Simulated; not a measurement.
# C4Br20, r2SCAN: a self-consistent calculation at fixed positions

Program: an electronic-structure code (development build), plane waves with its own PAW datasets. The cell is a slab in vacuum. It was generated, and needn't be a real material.

## Input

Lengths are in Å, energies in eV and positions fractional. Keys for the starting density, mixing and convergence are left out.

```yaml
crystal:
  lattice:
    - [10.453557, 0.0, 0.0]
    - [-0.00621, 6.176252, 0.0]
    - [0.0, 0.0, 25.30841168]
  atoms:
    - { symbol: C, position: [0.014215, 0.173495, 0.39764544] }
    - { symbol: C, position: [0.529403, 0.16721, 0.60792699] }
    - { symbol: C, position: [0.522729, 0.830334, 0.39508019] }
    - { symbol: C, position: [0.029707, 0.791656, 0.61008571] }
    - { symbol: Br, position: [0.859982, 0.19549, 0.33585672] }
    - { symbol: Br, position: [0.376884, 0.179753, 0.53972428] }
    - { symbol: Br, position: [0.144393, 0.161937, 0.45923391] }
    - { symbol: Br, position: [0.693655, 0.164539, 0.66308421] }
    - { symbol: Br, position: [0.656753, 0.82695, 0.45675325] }
    - { symbol: Br, position: [0.182695, 0.810007, 0.66414329] }
    - { symbol: Br, position: [0.367284, 0.84676, 0.33798694] }
    - { symbol: Br, position: [0.869548, 0.841335, 0.54630141] }
    - { symbol: Br, position: [0.127063, 0.335754, 0.34172089] }
    - { symbol: Br, position: [0.660705, 0.356321, 0.54904792] }
    - { symbol: Br, position: [0.881343, 0.343395, 0.45939359] }
    - { symbol: Br, position: [0.405297, 0.341396, 0.65839219] }
    - { symbol: Br, position: [0.637539, 0.668237, 0.3413014] }
    - { symbol: Br, position: [0.131472, 0.625089, 0.55385129] }
    - { symbol: Br, position: [0.385047, 0.646204, 0.44753319] }
    - { symbol: Br, position: [0.899059, 0.624121, 0.65274984] }
    - { symbol: Br, position: [0.007391, 0.83719, 0.40093659] }
    - { symbol: Br, position: [0.529372, 0.81485, 0.60958854] }
    - { symbol: Br, position: [0.49719, 0.158628, 0.39481002] }
    - { symbol: Br, position: [0.018315, 0.173982, 0.60471957] }
kpoints:
  mp_grid: { grid: [2, 3, 1], shift: [0.5, 0.0, 0.0] }
magnetization:
  spin_polarized: false
scf:
  occupations: { method: fermi_dirac }
  lower_state_search: "off"
hamiltonian:
  pseudopotentials: { kind: paw }
  xc: r2scan
efield:
  axis: 3
  dipole_correction: true
  amplitude: 0.008
basis:
  ecutwfc: 500
```

## Result

- Free energy: -56844.1832 eV per cell, -2368.5076 eV per atom (its zero depends on the PAW datasets)
- Energy extrapolated to zero smearing: -56843.7866 eV per cell
- Valence electrons: 156
- k-points at the start of the run: 3
- Spin: not polarised

Electrons near each atom are the smooth valence density's integral over a sphere (radii in Å: C 1.06, Br 1.40). The spheres may overlap, only waves up to 11 Å⁻¹ are summed, and the values aren't ionic charges.

| Atom | Electrons |
|---|---|
| C 1 | 3.41 |
| C 2 | 3.25 |
| C 3 | 3.48 |
| C 4 | 3.42 |
| Br 5 | 5.97 |
| Br 6 | 5.92 |
| Br 7 | 6.04 |
| Br 8 | 5.98 |
| Br 9 | 6.02 |
| Br 10 | 6.03 |
| Br 11 | 6.02 |
| Br 12 | 5.93 |
| Br 13 | 6.00 |
| Br 14 | 5.87 |
| Br 15 | 5.90 |
| Br 16 | 5.97 |
| Br 17 | 6.02 |
| Br 18 | 6.01 |
| Br 19 | 5.93 |
| Br 20 | 6.04 |
| Br 21 | 6.01 |
| Br 22 | 5.93 |
| Br 23 | 6.02 |
| Br 24 | 5.87 |

Long-wave Fourier components of the smooth valence density, as its integral over the cell times exp(-iG·r), in electrons:

| h k l | d, Å | Re | Im |
|---|---|---|---|
| 0 0 1 | 25.308 | -117 | 0.94 |
| 0 0 2 | 12.654 | 32.1 | -1.32 |
| 1 0 0 | 10.454 | 1.46 | 2.48 |
| 1 0 1 | 9.662 | -2.19 | -1.04 |
| 1 0 -1 | 9.662 | -1.02 | -3.06 |
| 0 0 3 | 8.436 | 32.8 | 0.71 |
| 1 0 2 | 8.059 | 3.21 | -0.72 |
| 1 0 -2 | 8.059 | 0.36 | 2.91 |
| 1 0 3 | 6.565 | -3.61 | 1.65 |
| 1 0 -3 | 6.565 | 0.48 | -2.33 |
| 0 0 4 | 6.327 | -42.0 | 0.82 |
| 0 1 0 | 6.176 | 11.2 | -1.24 |
| 0 1 1 | 6.000 | -8.99 | -1.55 |
| 0 1 -1 | 6.000 | -8.24 | 3.51 |

This state isn't known to be the ground state.
